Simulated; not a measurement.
# Sr2YO6Re, PBE with spin-orbit coupling: a self-consistent calculation at fixed positions

Program: an electronic-structure code (development build), plane waves with its own PAW datasets. The cell is a known structure type with other elements put in, at an estimated volume. It was generated, and needn't be a real material.

## Input

Lengths are in Å, energies in eV and positions fractional. Keys for the starting density, mixing and convergence are left out.

```yaml
crystal:
  lattice:
    - [0.0, 4.090763, 4.090763]
    - [4.090763, 0.0, 4.090763]
    - [4.090763, 4.090763, 0.0]
  atoms:
    - { symbol: Sr, position: [0.25, 0.25, 0.25] }
    - { symbol: Sr, position: [0.75, 0.75, 0.75] }
    - { symbol: "Y", position: [0.5, 0.5, 0.5] }
    - { symbol: O, position: [0.75, 0.25, 0.25] }
    - { symbol: O, position: [0.25, 0.75, 0.25] }
    - { symbol: O, position: [0.25, 0.75, 0.75] }
    - { symbol: O, position: [0.75, 0.25, 0.75] }
    - { symbol: O, position: [0.25, 0.25, 0.75] }
    - { symbol: O, position: [0.75, 0.75, 0.25] }
    - { symbol: Re, position: [0.0, 0.0, 0.0] }
kpoints:
  mp_grid: { grid: [4, 4, 4], shift: [0.0, 0.0, 0.0] }
magnetization:
  noncollinear: true
  spin_orbit: true
scf:
  occupations: { method: fermi_dirac, width: 0.0103 }
hamiltonian:
  pseudopotentials: { kind: paw_fr }
  xc: pbe
basis:
  ecutwfc: 420
```

## Result

- Free energy: -25248.0194 eV per cell, -2524.8019 eV per atom (its zero depends on the PAW datasets)
- Energy extrapolated to zero smearing: -25248.0174 eV per cell
- Valence electrons: 82
- k-points at the start of the run: 8
- Spin: spinor wavefunctions, with every site's spin moment under 0.01 μB

Electrons near each atom are the smooth valence density's integral over a sphere (radii in Å: Sr 1.40, Y 1.40, O 0.95, Re 1.40). The spheres may overlap, only waves up to 11 Å⁻¹ are summed, and the values aren't ionic charges.

| Atom | Electrons |
|---|---|
| Sr 1 | 7.98 |
| Sr 2 | 7.98 |
| Y 3 | 10.01 |
| O 4 | 5.72 |
| O 5 | 5.72 |
| O 6 | 5.72 |
| O 7 | 5.72 |
| O 8 | 5.72 |
| O 9 | 5.72 |
| Re 10 | 13.86 |

Long-wave Fourier components of the smooth valence density, as its integral over the cell times exp(-iG·r), in electrons:

| h k l | d, Å | Re | Im |
|---|---|---|---|
| 0 0 1 | 4.724 | 3.40 | 0.00 |
| 0 1 0 | 4.724 | 3.40 | 0.00 |
| 1 0 0 | 4.724 | 3.40 | 0.00 |
| 1 1 1 | 4.724 | 3.40 | 0.00 |
| 0 1 1 | 4.091 | 15.6 | 0.00 |
| 1 0 1 | 4.091 | 15.6 | 0.00 |
| 1 1 0 | 4.091 | 15.6 | 0.00 |
| 0 1 -1 | 2.893 | 12.9 | 0.00 |
| 1 0 -1 | 2.893 | 12.9 | 0.00 |
| 1 1 2 | 2.893 | 12.9 | 0.00 |
| 1 2 1 | 2.893 | 12.9 | 0.00 |
| 1 -1 0 | 2.893 | 12.9 | 0.00 |
| 2 1 1 | 2.893 | 12.9 | 0.00 |
| 0 1 2 | 2.467 | 2.20 | 0.00 |

A later search on this cell and these settings reached a state 8.9 meV per atom lower, so the state above isn't the ground state.
